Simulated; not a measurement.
# PdF6Rb2Ca2Zn2Sn2, a composed functional: a self-consistent calculation at fixed positions

Program: an electronic-structure code (development build), plane waves with its own PAW datasets. The cell is a stack of two films. It was generated, and needn't be a real material.

## Input

Lengths are in Å, energies in eV and positions fractional. Keys for the starting density, mixing and convergence are left out.

```yaml
crystal:
  lattice:
    - [5.287918, 0.002323, 0.014605]
    - [-2.64597, -4.588206, 0.000436]
    - [0.034806, -0.021295, 12.617068]
  atoms:
    - { symbol: Pd, position: [0.607726, 0.040714, 0.249863] }
    - { symbol: F, position: [0.893824, 0.169482, 0.142227] }
    - { symbol: F, position: [0.751671, 0.891483, 0.351841] }
    - { symbol: F, position: [0.329406, 0.891095, 0.350554] }
    - { symbol: F, position: [0.470109, 0.169547, 0.142607] }
    - { symbol: F, position: [0.757522, 0.321302, 0.351728] }
    - { symbol: F, position: [0.479497, 0.762846, 0.141047] }
    - { symbol: Rb, position: [0.28901, 0.37337, 0.370501] }
    - { symbol: Rb, position: [0.936397, 0.69329, 0.123818] }
    - { symbol: Ca, position: [0.950032, 0.226194, 0.937677] }
    - { symbol: Ca, position: [0.9422, 0.211172, 0.711016] }
    - { symbol: Zn, position: [0.615309, 0.566301, 0.846415] }
    - { symbol: Zn, position: [0.290713, 0.892055, 0.619973] }
    - { symbol: Sn, position: [0.624228, 0.561102, 0.578996] }
    - { symbol: Sn, position: [0.286567, 0.888922, 0.810615] }
kpoints:
  mp_grid: { grid: [4, 4, 2], shift: [0.5, 0.5, 0.0] }
magnetization:
  spin_polarized: false
scf:
  occupations: { method: fermi_dirac }
  lower_state_search: "off"
hamiltonian:
  pseudopotentials: { kind: paw }
  xc: { exchange: { b88: 0.18, rpw86: 0.82 }, correlation: lda }
basis:
  ecutwfc: 420
```

## Result

- Free energy: -41403.9347 eV per cell, -2760.2623 eV per atom (its zero depends on the PAW datasets)
- Energy extrapolated to zero smearing: -41403.8299 eV per cell
- Valence electrons: 150
- k-points at the start of the run: 16
- Spin: not polarised

Electrons near each atom are the smooth valence density's integral over a sphere (radii in Å: Pd 1.40, F 0.96, Rb 1.40, Ca 1.40, Zn 1.40, Sn 1.40). The spheres may overlap, only waves up to 11 Å⁻¹ are summed, and the values aren't ionic charges.

| Atom | Electrons |
|---|---|
| Pd 1 | 19.00 |
| F 2 | 6.79 |
| F 3 | 6.77 |
| F 4 | 6.80 |
| F 5 | 6.80 |
| F 6 | 6.79 |
| F 7 | 6.78 |
| Rb 8 | 7.56 |
| Rb 9 | 7.53 |
| Ca 10 | 8.43 |
| Ca 11 | 8.50 |
| Zn 12 | 11.10 |
| Zn 13 | 11.22 |
| Sn 14 | 12.19 |
| Sn 15 | 12.40 |

Long-wave Fourier components of the smooth valence density, as its integral over the cell times exp(-iG·r), in electrons:

| h k l | d, Å | Re | Im |
|---|---|---|---|
| 0 0 1 | 12.617 | -1.37 | -13.0 |
| 0 0 2 | 6.308 | -33.2 | -0.82 |
| 0 1 0 | 4.587 | 21.0 | 2.37 |
| 1 -1 0 | 4.583 | -18.8 | 4.06 |
| 1 0 0 | 4.580 | -23.7 | 13.3 |
| 0 1 1 | 4.316 | -8.30 | -22.4 |
| 1 0 1 | 4.314 | 26.6 | 15.9 |
| 1 -1 1 | 4.312 | 10.6 | 22.4 |
| 0 1 -1 | 4.306 | 13.5 | 11.7 |
| 1 -1 -1 | 4.303 | -16.2 | -9.83 |
| 1 0 -1 | 4.296 | -7.63 | -7.09 |
| 0 0 3 | 4.206 | -5.04 | 8.39 |
| 1 0 2 | 3.717 | 11.0 | -2.88 |
| 0 1 2 | 3.716 | -18.3 | -2.81 |

This state isn't known to be the ground state.
